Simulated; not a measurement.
# As2CaZn2, PBE: a self-consistent calculation at fixed positions

Program: an electronic-structure code (development build), plane waves with its own PAW datasets. The cell is strained, with displaced atoms. It was generated, and needn't be a real material.

## Input

Lengths are in Å, energies in eV and positions fractional. Keys for the starting density, mixing and convergence are left out.

```yaml
crystal:
  lattice:
    - [4.176565, 0.004971, -0.014832]
    - [-2.083978, 3.563795, -0.002543]
    - [-0.024981, -0.019368, 7.046912]
  atoms:
    - { symbol: As, position: [0.285692, 0.597645, 0.238931] }
    - { symbol: As, position: [0.654276, 0.297957, 0.713662] }
    - { symbol: Ca, position: [0.994121, 0.974572, 0.00283] }
    - { symbol: Zn, position: [0.378736, 0.652809, 0.620524] }
    - { symbol: Zn, position: [0.717096, 0.369223, 0.355496] }
kpoints:
  mp_grid: { grid: [5, 5, 3], shift: [0.5, 0.0, 0.0] }
magnetization:
  spin_polarized: false
scf:
  occupations: { method: fermi_dirac }
  lower_state_search: "off"
hamiltonian:
  pseudopotentials: { kind: paw }
  xc: pbe
basis:
  ecutwfc: 420
```

## Result

- Free energy: -18169.9272 eV per cell, -3633.9854 eV per atom (its zero depends on the PAW datasets)
- Energy extrapolated to zero smearing: -18169.9269 eV per cell
- Valence electrons: 64
- k-points at the start of the run: 38
- Spin: not polarised

Electrons near each atom are the smooth valence density's integral over a sphere (radii in Å: As 1.40, Ca 1.40, Zn 1.40). The spheres may overlap, only waves up to 11 Å⁻¹ are summed, and the values aren't ionic charges.

| Atom | Electrons |
|---|---|
| As 1 | 14.32 |
| As 2 | 14.25 |
| Ca 3 | 8.47 |
| Zn 4 | 11.33 |
| Zn 5 | 11.40 |

Long-wave Fourier components of the smooth valence density, as its integral over the cell times exp(-iG·r), in electrons:

| h k l | d, Å | Re | Im |
|---|---|---|---|
| 0 0 1 | 7.047 | -8.35 | -1.60 |
| 1 0 0 | 3.608 | -11.0 | 1.12 |
| 1 -1 0 | 3.600 | -11.6 | 2.39 |
| 0 1 0 | 3.566 | -17.7 | -2.46 |
| 0 0 2 | 3.523 | -16.4 | -6.99 |
| 1 0 -1 | 3.223 | 20.7 | 3.17 |
| 1 -1 -1 | 3.210 | 4.79 | -0.61 |
| 1 -1 1 | 3.202 | 17.3 | 0.56 |
| 1 0 1 | 3.200 | 4.84 | -9.86 |
| 0 1 -1 | 3.189 | 7.22 | -4.29 |
| 0 1 1 | 3.175 | 19.0 | 9.00 |
| 1 0 -2 | 2.532 | 21.8 | -6.23 |
| 1 -1 -2 | 2.522 | 2.45 | -0.15 |
| 1 -1 2 | 2.514 | 25.5 | -0.94 |

This state isn't known to be the ground state.
